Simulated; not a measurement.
# Pa2, PBE: a self-consistent calculation at fixed positions

Program: an electronic-structure code (development build), plane waves with its own PAW datasets. The cell is strained, with displaced atoms. It was generated, and needn't be a real material.

## Input

Lengths are in Å, energies in eV and positions fractional. Keys for the starting density, mixing and convergence are left out.

```yaml
crystal:
  lattice:
    - [0.028319, 4.050197, 3.331416]
    - [1.952634, -1.979882, 1.627988]
    - [1.996052, 2.015751, -1.637157]
  atoms:
    - { symbol: Pa, position: [0.997936, 0.986181, 0.065264] }
    - { symbol: Pa, position: [0.522105, 0.462589, 0.407071] }
kpoints:
  mp_grid: { grid: [4, 6, 6], shift: [0.0, 0.5, 0.5] }
magnetization:
  spin_polarized: false
scf:
  occupations: { method: fermi_dirac }
  lower_state_search: "off"
hamiltonian:
  pseudopotentials: { kind: paw }
  xc: pbe
basis:
  ecutwfc: 420
```

## Result

- Free energy: -27295.3539 eV per cell, -13647.6769 eV per atom (its zero depends on the PAW datasets)
- Energy extrapolated to zero smearing: -27295.2594 eV per cell
- Valence electrons: 26
- k-points at the start of the run: 72
- Spin: not polarised

Electrons near each atom are the smooth valence density's integral over a sphere (radii in Å: Pa 1.40). The spheres may overlap, only waves up to 11 Å⁻¹ are summed, and the values aren't ionic charges.

| Atom | Electrons |
|---|---|
| Pa 1 | 9.98 |
| Pa 2 | 9.98 |

Long-wave Fourier components of the smooth valence density, as its integral over the cell times exp(-iG·r), in electrons:

| h k l | d, Å | Re | Im |
|---|---|---|---|
| 1 0 0 | 5.142 | 0.09 | 1.40 |
| 0 0 1 | 3.136 | 0.42 | -4.86 |
| 0 1 0 | 3.090 | 0.12 | -0.71 |
| 1 0 1 | 2.843 | 7.69 | 0.18 |
| 1 -1 0 | 2.792 | 7.78 | -1.77 |
| 2 0 0 | 2.571 | 6.52 | -0.82 |
| 1 0 -1 | 2.537 | 5.35 | -0.81 |
| 0 1 -1 | 2.530 | 5.82 | 0.43 |
| 1 1 0 | 2.525 | 6.33 | 0.62 |
| 1 -1 1 | 2.470 | -0.28 | -2.04 |
| 2 0 1 | 2.126 | -0.05 | -1.30 |
| 1 1 -1 | 2.112 | -0.02 | 1.84 |
| 2 -1 0 | 2.097 | 0.24 | 0.81 |
| 2 -1 1 | 2.011 | 3.09 | -0.63 |

This state isn't known to be the ground state.
